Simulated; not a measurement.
# RhSe, PBE: a self-consistent calculation at fixed positions

Program: an electronic-structure code (development build), plane waves with its own PAW datasets. The cell is a known structure type with other elements put in, at an estimated volume. It was generated, and needn't be a real material.

## Input

Lengths are in Å, energies in eV and positions fractional. Keys for the starting density, mixing and convergence are left out.

```yaml
crystal:
  lattice:
    - [0.0, 2.75889437, 2.75889437]
    - [2.75889437, 0.0, 2.75889437]
    - [2.75889437, 2.75889437, 0.0]
  atoms:
    - { symbol: Rh, position: [0.0, 0.0, 0.0], spin: 1, spin_axis: [1.0, 0.0, 0.0] }
    - { symbol: Se, position: [0.5, 0.5, 0.5] }
kpoints:
  mp_grid: { grid: [6, 6, 6], shift: [0.0, 0.0, 0.0] }
magnetization:
  noncollinear: true
  spin_orbit: false
  spin_spiral: { q: [-0.242, 0.008, 0.452] }
scf:
  occupations: { method: fermi_dirac }
hamiltonian:
  pseudopotentials: { kind: paw }
  xc: pbe
basis:
  ecutwfc: 420
```

## Result

- Free energy: -11871.5726 eV per cell, -5935.7863 eV per atom (its zero depends on the PAW datasets)
- Energy extrapolated to zero smearing: -11871.5344 eV per cell
- Valence electrons: 33
- k-points at the start of the run: 112
- Spin: spinor wavefunctions, with every site's spin moment under 0.01 μB

Electrons near each atom are the smooth valence density's integral over a sphere (radii in Å: Rh 1.40, Se 1.40). The spheres may overlap, only waves up to 11 Å⁻¹ are summed, and the values aren't ionic charges.

| Atom | Electrons |
|---|---|
| Rh 1 | 15.88 |
| Se 2 | 14.87 |

Long-wave Fourier components of the smooth valence density, as its integral over the cell times exp(-iG·r), in electrons:

| h k l | d, Å | Re | Im |
|---|---|---|---|
| 0 1 1 | 2.759 | 20.1 | 0.00 |
| 1 0 1 | 2.759 | 20.1 | 0.00 |
| 1 1 0 | 2.759 | 20.1 | 0.00 |
| 0 1 -1 | 1.951 | 14.0 | 0.00 |
| 1 0 -1 | 1.951 | 14.1 | 0.00 |
| 1 1 2 | 1.951 | 14.0 | 0.00 |
| 1 2 1 | 1.951 | 14.1 | 0.00 |
| 1 -1 0 | 1.951 | 14.0 | 0.00 |
| 2 1 1 | 1.951 | 14.0 | 0.00 |
| 0 1 2 | 1.664 | -1.56 | 0.00 |
| 0 2 1 | 1.664 | -1.56 | 0.00 |
| 1 0 2 | 1.664 | -1.56 | 0.00 |
| 1 -1 1 | 1.664 | -1.56 | 0.00 |
| 1 -1 -1 | 1.664 | -1.56 | 0.00 |

This state isn't known to be the ground state.
